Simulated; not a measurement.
# TmS, a composed functional: a self-consistent calculation at fixed positions

Program: an electronic-structure code (development build), plane waves with its own PAW datasets. The cell is a known structure type with other elements put in, then strained and with its atoms displaced. It was generated, and needn't be a real material.

## Input

Lengths are in Å, energies in eV and positions fractional. Keys for the starting density, mixing and convergence are left out.

```yaml
crystal:
  lattice:
    - [-0.032715, 2.817653, 2.804185]
    - [2.717673, 0.008023, 2.763448]
    - [2.724377, 2.78362, 0.001318]
  atoms:
    - { symbol: Tm, position: [0.895648, 0.038734, 0.051497], spin: 2.0 }
    - { symbol: S, position: [0.494452, 0.544699, 0.517652], spin: 0.0 }
kpoints:
  mp_grid: { grid: [3, 3, 3], shift: [0, 0, 0] }
magnetization:
  spin_polarized: true
scf:
  occupations: { method: fermi_dirac }
hamiltonian:
  pseudopotentials: { kind: paw }
  xc:
    exchange: pbe
    correlation: pbe
    exx: { coeff: 0.301, omega: 0.184 }
basis:
  ecutwfc: 420
```

## Result

The hybrid ran on the mesh above. Its free energy and density were then corrected to a 6×6×6 mesh, by adding the change that a PBE run showed between the two meshes.

- Free energy: -13817.2208 eV per cell, -6908.6104 eV per atom (its zero depends on the PAW datasets)
- Valence electrons: 29
- k-points at the start of the run: 14
- Spin: collinear
- Total spin moment of the cell: about 0.9 μB

Electrons near each atom are the smooth valence density's integral over a sphere (radii in Å: Tm 1.40, S 1.32). The spheres may overlap, only waves up to 11 Å⁻¹ are summed, and the values aren't ionic charges. The spin moments are the program's own, from other spheres that don't overlap.

| Atom | Electrons | Spin moment, μB |
|---|---|---|
| Tm 1 | 21.08 | 1.03 |
| S 2 | 5.58 | 0.00 |

Long-wave Fourier components of the smooth valence density, as its integral over the cell times exp(-iG·r), in electrons:

| h k l | d, Å | Re | Im |
|---|---|---|---|
| 1 0 0 | 3.242 | 10.1 | 10.1 |
| 1 1 1 | 3.191 | 13.6 | 2.53 |
| 0 0 1 | 3.190 | 12.6 | -4.92 |
| 0 1 0 | 3.179 | 13.1 | -3.14 |
| 1 0 1 | 2.796 | 16.9 | 4.79 |
| 1 1 0 | 2.783 | 16.3 | 5.50 |
| 0 1 1 | 2.737 | 14.9 | -8.98 |
| 2 1 1 | 1.987 | 9.33 | 7.68 |
| 1 0 -1 | 1.965 | 7.16 | 9.70 |
| 1 -1 0 | 1.965 | 7.89 | 9.28 |
| 0 1 -1 | 1.958 | 12.2 | 0.80 |
| 1 1 2 | 1.947 | 11.8 | -2.97 |
| 1 2 1 | 1.938 | 11.8 | -2.15 |
| 2 0 1 | 1.696 | 5.22 | 8.24 |

This state isn't known to be the ground state. An open f shell has many self-consistent states, and a run often ends in a higher one.
